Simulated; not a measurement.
# BiC4O4, LDA: a self-consistent calculation at fixed positions

Program: an electronic-structure code (development build), plane waves with its own PAW datasets. The system is an isolated atom, molecule or cluster in a periodic box.

## Input

Lengths are in Å, energies in eV and positions fractional. Keys for the starting density, mixing and convergence are left out.

```yaml
crystal:
  lattice:
    - [12.4525, 0.0, 0.0]
    - [0.0, 12.561637, 0.0]
    - [0.0, 0.0, 11.834454]
  atoms:
    - { symbol: Bi, position: [0.523599781, 0.456064196, 0.460142762], spin: 2.0 }
    - { symbol: C, position: [0.484171345, 0.38442677, 0.61016221] }
    - { symbol: O, position: [0.463567417, 0.344195407, 0.694268972] }
    - { symbol: C, position: [0.63168023, 0.361827449, 0.371754461] }
    - { symbol: O, position: [0.695367674, 0.311485589, 0.323698453] }
    - { symbol: C, position: [0.586825393, 0.606555909, 0.485012791] }
    - { symbol: O, position: [0.623738431, 0.688514411, 0.502275158] }
    - { symbol: C, position: [0.385016312, 0.466359596, 0.358963684] }
    - { symbol: O, position: [0.304632326, 0.47557134, 0.305731028] }
kpoints:
  mp_grid: { grid: [1, 1, 1], shift: [0.0, 0.0, 0.0] }
magnetization:
  spin_polarized: true
scf:
  occupations: { method: gaussian, width: 0.1626 }
hamiltonian:
  pseudopotentials: { kind: paw }
  xc: lda
basis:
  ecutwfc: 420
total_charge: 1
```

## Result

- Free energy: -15254.7360 eV per cell, -1694.9707 eV per atom (its zero depends on the PAW datasets)
- Energy extrapolated to zero smearing: -15254.6797 eV per cell
- Valence electrons: 54
- k-points at the start of the run: 1
- Spin: collinear
- Total spin moment of the cell: about 2.0 μB

Electrons near each atom are the smooth valence density's integral over a sphere (radii in Å: Bi 1.40, C 1.06, O 0.95). The spheres may overlap, only waves up to 11 Å⁻¹ are summed, and the values aren't ionic charges. The spin moments are the program's own, from other spheres that don't overlap.

| Atom | Electrons | Spin moment, μB |
|---|---|---|
| Bi 1 | 13.49 | 0.06 |
| C 2 | 4.92 | 0.05 |
| O 3 | 5.91 | 0.07 |
| C 4 | 4.81 | 0.06 |
| O 5 | 5.87 | 0.07 |
| C 6 | 4.91 | 0.04 |
| O 7 | 5.90 | 0.06 |
| C 8 | 4.66 | 0.07 |
| O 9 | 5.82 | 0.06 |

Long-wave Fourier components of the smooth valence density, as its integral over the cell times exp(-iG·r), in electrons:

| h k l | d, Å | Re | Im |
|---|---|---|---|
| 0 1 0 | 12.562 | -38.7 | -13.4 |
| 1 0 0 | 12.453 | -39.9 | 6.68 |
| 0 0 1 | 11.835 | -37.5 | -12.2 |
| 1 1 0 | 8.844 | 29.5 | 9.53 |
| 1 -1 0 | 8.844 | 29.4 | -9.43 |
| 0 1 1 | 8.614 | 24.4 | 14.9 |
| 0 1 -1 | 8.614 | 30.3 | -5.86 |
| 1 0 1 | 8.578 | 31.4 | -4.61 |
| 1 0 -1 | 8.578 | 27.7 | -11.3 |
| 1 1 1 | 7.084 | -19.7 | -10.6 |
| 1 1 -1 | 7.084 | -21.4 | 9.50 |
| 1 -1 1 | 7.084 | -20.5 | 8.37 |
| 1 -1 -1 | 7.084 | -28.0 | 4.96 |
| 0 2 0 | 6.281 | 9.59 | 18.2 |

This state isn't known to be the ground state.
